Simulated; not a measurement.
# GaNi4Se8, LDA: a self-consistent calculation at fixed positions

Program: an electronic-structure code (development build), plane waves with its own PAW datasets. The cell is a known structure type with other elements put in, at an estimated volume. It was generated, and needn't be a real material.

## Input

Lengths are in Å, energies in eV and positions fractional. Keys for the starting density, mixing and convergence are left out.

```yaml
crystal:
  lattice:
    - [0.0, 5.07431786, 5.07431786]
    - [5.07431786, 0.0, 5.07431786]
    - [5.07431786, 5.07431786, 0.0]
  atoms:
    - { symbol: Ga, position: [0.0, 0.0, 0.0] }
    - { symbol: Ni, position: [0.6034, 0.6034, 0.6034] }
    - { symbol: Ni, position: [0.1898, 0.6034, 0.6034] }
    - { symbol: Ni, position: [0.6034, 0.6034, 0.1898] }
    - { symbol: Ni, position: [0.6034, 0.1898, 0.6034] }
    - { symbol: Se, position: [0.3678, 0.3678, 0.3678] }
    - { symbol: Se, position: [0.8966, 0.3678, 0.3678] }
    - { symbol: Se, position: [0.3678, 0.3678, 0.8966] }
    - { symbol: Se, position: [0.3678, 0.8966, 0.3678] }
    - { symbol: Se, position: [0.8637, 0.8637, 0.8637] }
    - { symbol: Se, position: [0.4089, 0.8637, 0.8637] }
    - { symbol: Se, position: [0.8637, 0.8637, 0.4089] }
    - { symbol: Se, position: [0.8637, 0.4089, 0.8637] }
kpoints:
  mp_grid: { grid: [3, 3, 3], shift: [0.0, 0.0, 0.0] }
magnetization:
  spin_polarized: false
scf:
  occupations: { method: fermi_dirac }
  lower_state_search: "off"
hamiltonian:
  pseudopotentials: { kind: paw }
  xc: lda
basis:
  ecutwfc: 420
```

## Result

- Free energy: -69868.1373 eV per cell, -5374.4721 eV per atom (its zero depends on the PAW datasets)
- Energy extrapolated to zero smearing: -69867.9272 eV per cell
- Valence electrons: 213
- k-points at the start of the run: 4
- Spin: not polarised

Electrons near each atom are the smooth valence density's integral over a sphere (radii in Å: Ga 1.40, Ni 1.38, Se 1.40). The spheres may overlap, only waves up to 11 Å⁻¹ are summed, and the values aren't ionic charges.

| Atom | Electrons |
|---|---|
| Ga 1 | 12.34 |
| Ni 2 | 17.61 |
| Ni 3 | 17.61 |
| Ni 4 | 17.61 |
| Ni 5 | 17.61 |
| Se 6 | 14.91 |
| Se 7 | 14.91 |
| Se 8 | 14.91 |
| Se 9 | 14.91 |
| Se 10 | 14.92 |
| Se 11 | 14.92 |
| Se 12 | 14.92 |
| Se 13 | 14.92 |

Long-wave Fourier components of the smooth valence density, as its integral over the cell times exp(-iG·r), in electrons:

| h k l | d, Å | Re | Im |
|---|---|---|---|
| 0 0 1 | 5.859 | -23.3 | 16.3 |
| 0 1 0 | 5.859 | -23.3 | 16.3 |
| 1 0 0 | 5.859 | -23.3 | 16.3 |
| 1 1 1 | 5.859 | -23.3 | -16.3 |
| 0 1 1 | 5.074 | 15.7 | 0.00 |
| 1 0 1 | 5.074 | 15.7 | 0.00 |
| 1 1 0 | 5.074 | 15.7 | 0.00 |
| 0 1 -1 | 3.588 | 15.3 | 0.00 |
| 1 0 -1 | 3.588 | 15.3 | 0.00 |
| 1 1 2 | 3.588 | 15.3 | 0.00 |
| 1 2 1 | 3.588 | 15.3 | 0.00 |
| 1 -1 0 | 3.588 | 15.3 | 0.00 |
| 2 1 1 | 3.588 | 15.3 | 0.00 |
| 0 1 2 | 3.060 | 22.0 | 17.7 |

This state isn't known to be the ground state.
